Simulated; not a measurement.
# KAlS2O8, r2SCAN: a self-consistent calculation at fixed positions

Program: an electronic-structure code (development build), plane waves with its own PAW datasets. The cell is strained, with displaced atoms. It was generated, and needn't be a real material.

## Input

Lengths are in Å, energies in eV and positions fractional. Keys for the starting density, mixing and convergence are left out.

```yaml
crystal:
  lattice:
    - [4.474035, -0.06935, 0.043195]
    - [-2.297077, 4.00902, -0.056129]
    - [0.073063, -0.067445, 7.95543]
  atoms:
    - { symbol: K, position: [0.995375, 0.999724, 0.999246] }
    - { symbol: Al, position: [0.993707, 0.98181, 0.499789] }
    - { symbol: S, position: [0.343241, 0.670545, 0.222969] }
    - { symbol: S, position: [0.680493, 0.334908, 0.779697] }
    - { symbol: O, position: [0.335461, 0.668977, 0.019456] }
    - { symbol: O, position: [0.675158, 0.334248, 0.986185] }
    - { symbol: O, position: [0.323433, 0.338066, 0.318118] }
    - { symbol: O, position: [0.65767, 0.988181, 0.317273] }
    - { symbol: O, position: [0.021735, 0.667629, 0.312102] }
    - { symbol: O, position: [0.343422, 0.3295, 0.682468] }
    - { symbol: O, position: [0.984437, 0.653548, 0.681914] }
    - { symbol: O, position: [0.664592, 0.015677, 0.682954] }
kpoints:
  mp_grid: { grid: [5, 5, 3], shift: [0.5, 0.0, 0.5] }
magnetization:
  spin_polarized: false
scf:
  occupations: { method: fermi_dirac }
  lower_state_search: "off"
hamiltonian:
  pseudopotentials: { kind: paw }
  xc: r2scan
basis:
  ecutwfc: 500
```

## Result

- Free energy: -8438.1240 eV per cell, -703.1770 eV per atom (its zero depends on the PAW datasets)
- Energy extrapolated to zero smearing: -8438.1240 eV per cell
- Valence electrons: 72
- k-points at the start of the run: 38
- Spin: not polarised

Electrons near each atom are the smooth valence density's integral over a sphere (radii in Å: K 1.40, Al 1.40, S 1.32, O 0.95). The spheres may overlap, only waves up to 11 Å⁻¹ are summed, and the values aren't ionic charges.

| Atom | Electrons |
|---|---|
| K 1 | 7.96 |
| Al 2 | 1.92 |
| S 3 | 7.69 |
| S 4 | 7.46 |
| O 5 | 5.70 |
| O 6 | 5.67 |
| O 7 | 5.71 |
| O 8 | 5.79 |
| O 9 | 5.82 |
| O 10 | 5.70 |
| O 11 | 5.78 |
| O 12 | 5.77 |

Long-wave Fourier components of the smooth valence density, as the integral over the cell of the density times exp(-iG·r), in electrons:

| h k l | d, Å | Re | Im |
|---|---|---|---|
| 0 0 1 | 7.954 | 5.08 | -0.26 |
| 0 0 2 | 3.977 | -9.75 | -0.42 |
| 0 1 0 | 3.973 | -1.61 | -0.14 |
| 1 -1 0 | 3.949 | -2.47 | 0.51 |
| 1 0 0 | 3.847 | -1.41 | 0.19 |
| 0 1 -1 | 3.578 | -6.82 | 0.30 |
| 1 -1 1 | 3.572 | 6.96 | 0.13 |
| 0 1 1 | 3.530 | 6.92 | 0.17 |
| 1 -1 -1 | 3.503 | -6.93 | 0.22 |
| 1 0 1 | 3.474 | -6.58 | 0.65 |
| 1 0 -1 | 3.453 | 7.29 | 0.45 |
| 1 -1 2 | 2.837 | 4.59 | 0.30 |
| 0 1 -2 | 2.834 | 0.68 | -0.39 |
| 0 1 2 | 2.787 | 4.83 | 0.25 |

This state isn't known to be the ground state.
